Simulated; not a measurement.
# C2N2Br2H10, r2SCAN: a self-consistent calculation at fixed positions

Program: an electronic-structure code (development build), plane waves with its own PAW datasets. The cell comes from a database entry, at a slightly scaled volume.

## Input

Lengths are in Å, energies in eV and positions fractional. Keys for the starting density, mixing and convergence are left out.

```yaml
crystal:
  lattice:
    - [0.0, 4.790925, 0.0]
    - [7.621515, -2.395463, 0.0]
    - [0.951482, 0.0, -4.751761]
  atoms:
    - { symbol: C, position: [0.47174, 0.94348, 0.6484] }
    - { symbol: C, position: [0.52826, 0.05652, 0.3516] }
    - { symbol: "N", position: [0.3742, 0.7484, 0.6342] }
    - { symbol: "N", position: [0.6258, 0.2516, 0.3658] }
    - { symbol: Br, position: [0.1511, 0.3022, 0.82838] }
    - { symbol: Br, position: [0.8489, 0.6978, 0.17162] }
    - { symbol: H, position: [0.6475, 0.963, 0.754] }
    - { symbol: H, position: [0.6845, 0.037, 0.246] }
    - { symbol: H, position: [0.3525, 0.037, 0.246] }
    - { symbol: H, position: [0.3155, 0.963, 0.754] }
    - { symbol: H, position: [0.336921, 0.673841, 0.835164] }
    - { symbol: H, position: [0.663079, 0.326159, 0.164836] }
    - { symbol: H, position: [0.526694, 0.712969, 0.5286] }
    - { symbol: H, position: [0.813726, 0.287031, 0.4714] }
    - { symbol: H, position: [0.473306, 0.287031, 0.4714] }
    - { symbol: H, position: [0.186274, 0.712969, 0.5286] }
kpoints:
  mp_grid: { grid: [4, 3, 4], shift: [0.5, 0.5, 0.5] }
magnetization:
  spin_polarized: false
scf:
  occupations: { method: cold, width: 0.0839 }
  lower_state_search: "off"
hamiltonian:
  pseudopotentials: { kind: paw }
  xc: r2scan
basis:
  ecutwfc: 500
```

## Result

- Free energy: -7023.3185 eV per cell, -438.9574 eV per atom (its zero depends on the PAW datasets)
- Energy extrapolated to zero smearing: -7023.3185 eV per cell
- Valence electrons: 42
- k-points at the start of the run: 24
- Spin: not polarised

Electrons near each atom are the smooth valence density's integral over a sphere (radii in Å: C 1.06, N 1.02, Br 1.40, H 0.66). The spheres may overlap, only waves up to 11 Å⁻¹ are summed, and the values aren't ionic charges.

| Atom | Electrons |
|---|---|
| C 1 | 4.95 |
| C 2 | 4.95 |
| N 3 | 5.66 |
| N 4 | 5.66 |
| Br 5 | 6.11 |
| Br 6 | 6.11 |
| H 7 | 1.05 |
| H 8 | 1.05 |
| H 9 | 1.05 |
| H 10 | 1.05 |
| H 11 | 0.92 |
| H 12 | 0.92 |
| H 13 | 0.93 |
| H 14 | 0.93 |
| H 15 | 0.93 |
| H 16 | 0.93 |

Long-wave Fourier components of the smooth valence density, as its integral over the cell times exp(-iG·r), in electrons:

| h k l | d, Å | Re | Im |
|---|---|---|---|
| 0 1 0 | 7.473 | 4.62 | 0.00 |
| 0 0 1 | 4.752 | -6.67 | 0.00 |
| 1 0 0 | 4.562 | -9.50 | 0.00 |
| 1 -1 0 | 4.562 | -9.50 | 0.00 |
| 0 1 1 | 4.422 | -6.59 | 0.00 |
| 0 2 0 | 3.737 | -10.2 | 0.00 |
| 0 1 -1 | 3.695 | -1.20 | 0.00 |
| 1 1 0 | 3.453 | -5.40 | 0.00 |
| 1 -2 0 | 3.453 | -5.40 | 0.00 |
| 1 0 1 | 3.394 | 19.9 | 0.00 |
| 1 -1 -1 | 3.394 | 19.9 | 0.00 |
| 0 2 1 | 3.265 | -4.64 | 0.00 |
| 1 0 -1 | 3.197 | -1.92 | 0.00 |
| 1 -1 1 | 3.197 | -1.92 | 0.00 |

This state isn't known to be the ground state.
